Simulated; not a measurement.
# Pb2Se2Sn, a composed functional: a self-consistent calculation at fixed positions

Program: an electronic-structure code (development build), plane waves with its own PAW datasets. The cell is a crystal's, with a point defect. It was generated, and needn't be a real material.

## Input

Lengths are in Å, energies in eV and positions fractional. Keys for the starting density, mixing and convergence are left out.

```yaml
crystal:
  lattice:
    - [-3.11508, 6.350303, 3.239165]
    - [3.190987, 0.037508, 3.240056]
    - [3.24936, 3.252724, -0.020865]
  atoms:
    - { symbol: Pb, position: [0.000145, 0.994257, 0.006286] }
    - { symbol: Pb, position: [0.507538, 0.51022, 0.990704] }
    - { symbol: Se, position: [0.248747, 0.757186, 0.479947] }
    - { symbol: Se, position: [0.745225, 0.247216, 0.507927] }
    - { symbol: Sn, position: [0.904575, 0.616204, 0.716415] }
kpoints:
  mp_grid: { grid: [1, 3, 3], shift: [0, 0, 0] }
magnetization:
  spin_polarized: false
scf:
  occupations: { method: fermi_dirac, width: 0.0726 }
hamiltonian:
  pseudopotentials: { kind: paw }
  xc:
    exchange: pbe
    correlation: pbe
    exx: { coeff: 0.132, omega: 0.252 }
basis:
  ecutwfc: 420
```

## Result

The hybrid ran on the mesh above. Its free energy and density were then corrected to a 3×5×5 mesh, by adding the change that a PBE run showed between the two meshes.

- Free energy: -40780.9688 eV per cell, -8156.1938 eV per atom (its zero depends on the PAW datasets)
- Valence electrons: 74
- k-points at the start of the run: 5
- Spin: not polarised

Electrons near each atom are the smooth valence density's integral over a sphere (radii in Å: Pb 1.40, Se 1.40, Sn 1.40). The spheres may overlap, only waves up to 11 Å⁻¹ are summed, and the values aren't ionic charges.

| Atom | Electrons |
|---|---|
| Pb 1 | 12.21 |
| Pb 2 | 11.89 |
| Se 3 | 14.98 |
| Se 4 | 14.99 |
| Sn 5 | 12.57 |

Long-wave Fourier components of the smooth valence density, as its integral over the cell times exp(-iG·r), in electrons:

| h k l | d, Å | Re | Im |
|---|---|---|---|
| 1 0 0 | 7.356 | 10.1 | 7.61 |
| 1 0 1 | 3.909 | -9.04 | 6.23 |
| 0 1 0 | 3.898 | -6.49 | 7.51 |
| 0 1 1 | 3.888 | -3.42 | -8.48 |
| 0 0 1 | 3.770 | -8.47 | 8.67 |
| 1 1 1 | 3.738 | -5.73 | -11.2 |
| 1 -1 0 | 3.679 | -8.83 | -10.2 |
| 2 0 0 | 3.678 | -3.16 | 7.13 |
| 1 1 0 | 3.250 | 30.3 | 0.66 |
| 2 0 1 | 3.203 | 30.0 | 2.51 |
| 1 -1 -1 | 3.200 | 30.8 | 3.34 |
| 1 0 -1 | 2.985 | 5.32 | -6.43 |
| 2 1 1 | 2.962 | 4.43 | -5.60 |
| 2 -1 0 | 2.900 | 2.63 | -7.45 |

This state isn't known to be the ground state.
